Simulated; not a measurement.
# Pd5I2Al, r2SCAN with spin-orbit coupling: a self-consistent calculation at fixed positions

Program: an electronic-structure code (development build), plane waves with its own PAW datasets. The cell is strained, with displaced atoms. It was generated, and needn't be a real material.

## Input

Lengths are in Å, energies in eV and positions fractional. Keys for the starting density, mixing and convergence are left out.

```yaml
crystal:
  lattice:
    - [-0.009005, 4.107723, -0.002543]
    - [4.111807, -0.009005, 0.002447]
    - [2.045496, 2.055496, -9.860952]
  atoms:
    - { symbol: Pd, position: [0.945957, 0.938305, 0.986225] }
    - { symbol: I, position: [0.1806, 0.144411, 0.61745] }
    - { symbol: I, position: [0.835269, 0.779506, 0.400731] }
    - { symbol: Pd, position: [0.569615, 0.180315, 0.792328] }
    - { symbol: Pd, position: [0.091165, 0.535161, 0.833073] }
    - { symbol: Pd, position: [0.472019, 0.851986, 0.187116] }
    - { symbol: Pd, position: [0.940084, 0.430792, 0.179807] }
    - { symbol: Al, position: [0.517177, 0.371527, 0.979606] }
kpoints:
  mp_grid: { grid: [5, 5, 2], shift: [0.5, 0.5, 0.0] }
magnetization:
  noncollinear: true
  spin_orbit: true
scf:
  occupations: { method: fermi_dirac, width: 0.0276 }
hamiltonian:
  pseudopotentials: { kind: paw_fr }
  xc: r2scan
basis:
  ecutwfc: 500
```

## Result

- Free energy: -50465.4464 eV per cell, -6308.1808 eV per atom (its zero depends on the PAW datasets)
- Energy extrapolated to zero smearing: -50465.4388 eV per cell
- Valence electrons: 127
- k-points at the start of the run: 26
- Spin: spinor wavefunctions, with every site's spin moment under 0.01 μB

Electrons near each atom are the smooth valence density's integral over a sphere (radii in Å: Pd 1.40, I 1.40, Al 1.40). The spheres may overlap, only waves up to 11 Å⁻¹ are summed, and the values aren't ionic charges.

| Atom | Electrons |
|---|---|
| Pd 1 | 17.49 |
| I 2 | 15.10 |
| I 3 | 15.05 |
| Pd 4 | 17.55 |
| Pd 5 | 17.51 |
| Pd 6 | 17.26 |
| Pd 7 | 17.22 |
| Al 8 | 2.46 |

Long-wave Fourier components of the smooth valence density, as its integral over the cell times exp(-iG·r), in electrons:

| h k l | d, Å | Re | Im |
|---|---|---|---|
| 0 0 1 | 9.861 | 21.9 | 3.29 |
| 0 0 2 | 4.930 | -18.8 | 0.74 |
| 0 1 0 | 4.026 | 9.98 | 2.54 |
| 0 1 1 | 4.024 | 25.1 | 4.14 |
| 1 0 1 | 4.022 | 22.4 | 3.19 |
| 1 0 0 | 4.020 | 21.9 | 5.30 |
| 0 1 -1 | 3.488 | -28.0 | -0.43 |
| 1 0 2 | 3.486 | 4.65 | 9.64 |
| 0 1 2 | 3.484 | 2.89 | 4.16 |
| 1 0 -1 | 3.482 | -9.48 | 3.46 |
| 0 0 3 | 3.287 | -22.7 | 0.77 |
| 1 -1 0 | 2.912 | -8.76 | -1.39 |
| 1 1 1 | 2.900 | -17.1 | 15.6 |
| 0 1 -2 | 2.848 | 25.5 | 16.8 |

This state isn't known to be the ground state.
